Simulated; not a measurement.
# Zr2As2, r2SCAN: a self-consistent calculation at fixed positions

Program: an electronic-structure code (development build), plane waves with its own PAW datasets. The cell is a known structure type with other elements put in, then strained and with its atoms displaced. It was generated, and needn't be a real material.

## Input

Lengths are in Å, energies in eV and positions fractional. Keys for the starting density, mixing and convergence are left out.

```yaml
crystal:
  lattice:
    - [3.209374, 0.01295, -0.030084]
    - [-1.593471, 2.790581, 0.021834]
    - [-1.681305, 0.946826, 8.543273]
  atoms:
    - { symbol: Zr, position: [0.19015, 0.815567, 0.631054] }
    - { symbol: Zr, position: [0.774593, 0.276305, 0.348659] }
    - { symbol: As, position: [0.436912, 0.661301, 0.155191] }
    - { symbol: As, position: [0.615309, 0.382463, 0.817345] }
kpoints:
  mp_grid: { grid: [6, 6, 2], shift: [0.0, 0.0, 0.5] }
magnetization:
  spin_polarized: false
scf:
  occupations: { method: fermi_dirac }
  lower_state_search: "off"
hamiltonian:
  pseudopotentials: { kind: paw }
  xc: r2scan
basis:
  ecutwfc: 500
```

## Result

- Free energy: -18117.5681 eV per cell, -4529.3920 eV per atom (its zero depends on the PAW datasets)
- Energy extrapolated to zero smearing: -18117.4942 eV per cell
- Valence electrons: 54
- k-points at the start of the run: 36
- Spin: not polarised

Electrons near each atom are the smooth valence density's integral over a sphere (radii in Å: Zr 1.40, As 1.40). The spheres may overlap, only waves up to 11 Å⁻¹ are summed, and the values aren't ionic charges.

| Atom | Electrons |
|---|---|
| Zr 1 | 10.58 |
| Zr 2 | 10.54 |
| As 3 | 14.38 |
| As 4 | 14.44 |

Long-wave Fourier components of the smooth valence density, as its integral over the cell times exp(-iG·r), in electrons:

| h k l | d, Å | Re | Im |
|---|---|---|---|
| 0 0 1 | 8.525 | 0.09 | 0.33 |
| 0 0 2 | 4.262 | -15.9 | -2.61 |
| 0 0 3 | 2.842 | -9.00 | -3.09 |
| 0 1 0 | 2.779 | -10.9 | 1.32 |
| 1 0 0 | 2.773 | -13.2 | 2.97 |
| 1 -1 -1 | 2.763 | -12.3 | 2.77 |
| 1 0 -1 | 2.737 | -8.76 | -0.73 |
| 0 1 1 | 2.735 | -1.94 | 1.67 |
| 1 -1 0 | 2.700 | -6.32 | -3.90 |
| 1 -1 -2 | 2.562 | -10.8 | 4.76 |
| 0 1 -1 | 2.558 | -10.9 | 1.57 |
| 1 0 1 | 2.547 | -9.99 | 2.22 |
| 1 0 -2 | 2.466 | 22.9 | -5.39 |
| 0 1 2 | 2.459 | 25.7 | -0.73 |

This state isn't known to be the ground state.
